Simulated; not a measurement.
# V2Ti2O6, PBE +U: a self-consistent calculation at fixed positions

Program: an electronic-structure code (development build), plane waves with its own PAW datasets. The cell is a known structure type with other elements put in, at an estimated volume. It was generated, and needn't be a real material.

## Input

Lengths are in Å, energies in eV and positions fractional. Keys for the starting density, mixing and convergence are left out.

```yaml
crystal:
  lattice:
    - [2.61228453, 4.52460726, 0.0]
    - [-2.61228453, 4.52460726, 0.0]
    - [-2.61228453, 1.50819908, 4.58383848]
  atoms:
    - { symbol: V, position: [0.27616, 0.44768, 0.82848] }
    - { symbol: V, position: [0.77616, 0.44768, 0.32848] }
    - { symbol: Ti, position: [0.0, 0.0, 0.0] }
    - { symbol: Ti, position: [0.5, 0.0, 0.5] }
    - { symbol: O, position: [0.1235, 0.1558, 0.1902] }
    - { symbol: O, position: [0.7207, 0.9333, 0.1902] }
    - { symbol: O, position: [0.346, 0.5305, 0.1902] }
    - { symbol: O, position: [0.2207, 0.1558, 0.6902] }
    - { symbol: O, position: [0.846, 0.9333, 0.6902] }
    - { symbol: O, position: [0.6235, 0.5305, 0.6902] }
kpoints:
  mp_grid: { grid: [4, 5, 4], shift: [0.0, 0.0, 0.5] }
magnetization:
  spin_polarized: true
  magnetic_field: -255.92
scf:
  occupations: { method: fermi_dirac, width: 0.025 }
hamiltonian:
  pseudopotentials: { kind: paw }
  xc: pbe
  hubbard:
    projectors: all-electron-ortho-atomic
    sites:
      - { species: Ti, l: d, u: 3.06, j: 0.81 }
      - { species: V, l: d, u: 2.84, j: 0.58 }
basis:
  ecutwfc: 420
```

## Result

- Free energy: -14233.0987 eV per cell, -1423.3099 eV per atom (its zero depends on the PAW datasets)
- Energy extrapolated to zero smearing: -14233.0987 eV per cell
- Valence electrons: 86
- k-points at the start of the run: 40
- Spin: collinear
- Total spin moment of the cell: about -6.0 μB

Electrons near each atom are the smooth valence density's integral over a sphere (radii in Å: V 1.40, Ti 1.40, O 0.95). The spheres may overlap, only waves up to 11 Å⁻¹ are summed, and the values aren't ionic charges. The spin moments are the program's own, from other spheres that don't overlap.

| Atom | Electrons | Spin moment, μB |
|---|---|---|
| V 1 | 12.08 | -2.17 |
| V 2 | 12.08 | -2.17 |
| Ti 3 | 11.91 | -0.11 |
| Ti 4 | 11.91 | -0.11 |
| O 5 | 5.76 | 0.01 |
| O 6 | 5.76 | 0.01 |
| O 7 | 5.76 | 0.01 |
| O 8 | 5.76 | 0.01 |
| O 9 | 5.76 | 0.01 |
| O 10 | 5.76 | 0.01 |

Long-wave Fourier components of the smooth valence density, as its integral over the cell times exp(-iG·r), in electrons:

| h k l | d, Å | Re | Im |
|---|---|---|---|
| 0 1 0 | 3.780 | 3.51 | -8.48 |
| 1 0 -1 | 3.780 | 3.51 | -8.48 |
| 1 1 1 | 3.780 | 3.51 | 8.48 |
| 1 1 -1 | 2.737 | 21.2 | 11.0 |
| 0 1 2 | 2.737 | 21.2 | -11.0 |
| 1 0 1 | 2.737 | 21.2 | -11.0 |
| 1 2 1 | 2.612 | 16.8 | 0.00 |
| 1 -1 -1 | 2.612 | 16.8 | 0.00 |
| 2 1 0 | 2.612 | 16.8 | 0.00 |
| 0 0 2 | 2.292 | -12.0 | -3.59 |
| 1 2 0 | 2.270 | -15.0 | 5.93 |
| 1 2 2 | 2.270 | 15.0 | 5.93 |
| 1 -1 0 | 2.270 | 15.0 | 5.93 |
| 1 -1 -2 | 2.270 | -15.0 | 5.93 |

This state isn't known to be the ground state.
